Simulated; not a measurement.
# TeCe2O2, r2SCANh: a self-consistent calculation at fixed positions

Program: an electronic-structure code (development build), plane waves with its own PAW datasets. The cell matches entry 1522146 of the Crystallography Open Database, at 1.011 times its volume per atom.

## Input

Lengths are in Å, energies in eV and positions fractional. Keys for the starting density, mixing and convergence are left out.

```yaml
crystal:
  lattice:
    - [0.0, 4.096719, 0.0]
    - [4.096719, 0.0, 0.0]
    - [2.04836, 2.04836, -6.49732]
  atoms:
    - { symbol: Te, position: [0.0, 0.0, 0.0] }
    - { symbol: Ce, position: [0.34138, 0.34138, 0.31724], spin: 1.0 }
    - { symbol: Ce, position: [0.65862, 0.65862, 0.68276], spin: 1.0 }
    - { symbol: O, position: [0.25, 0.75, 0.5] }
    - { symbol: O, position: [0.75, 0.25, 0.5] }
kpoints:
  mp_grid: { grid: [5, 5, 3], shift: [0, 0, 0] }
magnetization:
  spin_polarized: true
scf:
  occupations: { method: fermi_dirac }
hamiltonian:
  pseudopotentials: { kind: paw }
  xc: r2scanh
basis:
  ecutwfc: 500
```

## Result

- Free energy: -21321.4544 eV per cell, -4264.2909 eV per atom (its zero depends on the PAW datasets)
- Energy extrapolated to zero smearing: -21321.4544 eV per cell
- Valence electrons: 52
- k-points at the start of the run: 24
- Spin: collinear
- Total spin moment of the cell: about 2.0 μB

Electrons near each atom are the smooth valence density's integral over a sphere (radii in Å: Te 1.40, Ce 1.40, O 0.95). The spheres may overlap, only waves up to 11 Å⁻¹ are summed, and the values aren't ionic charges. The spin moments are the program's own, from other spheres that don't overlap.

| Atom | Electrons | Spin moment, μB |
|---|---|---|
| Te 1 | 14.23 | -0.01 |
| Ce 2 | 9.32 | 0.94 |
| Ce 3 | 9.32 | 0.94 |
| O 4 | 5.75 | -0.02 |
| O 5 | 5.75 | -0.02 |

Long-wave Fourier components of the smooth valence density, as its integral over the cell times exp(-iG·r), in electrons:

| h k l | d, Å | Re | Im |
|---|---|---|---|
| 0 0 1 | 6.497 | -5.09 | 0.00 |
| 0 1 0 | 3.907 | 4.48 | 0.00 |
| 0 1 1 | 3.907 | 4.48 | 0.00 |
| 1 0 0 | 3.907 | 4.49 | 0.00 |
| 1 0 1 | 3.907 | 4.49 | 0.00 |
| 0 0 2 | 3.249 | 12.8 | 0.00 |
| 0 1 2 | 2.976 | 18.4 | 0.00 |
| 0 1 -1 | 2.976 | 18.4 | 0.00 |
| 1 0 2 | 2.976 | 18.4 | -0.01 |
| 1 0 -1 | 2.976 | 18.4 | -0.01 |
| 1 1 1 | 2.897 | 8.81 | -0.01 |
| 1 -1 0 | 2.897 | 8.81 | -0.01 |
| 1 1 0 | 2.646 | 13.7 | 0.01 |
| 1 1 2 | 2.646 | 13.7 | 0.01 |

This state isn't known to be the ground state. A hybrid can settle in a wrong state on a partly filled d or f shell, so these values are doubtful.
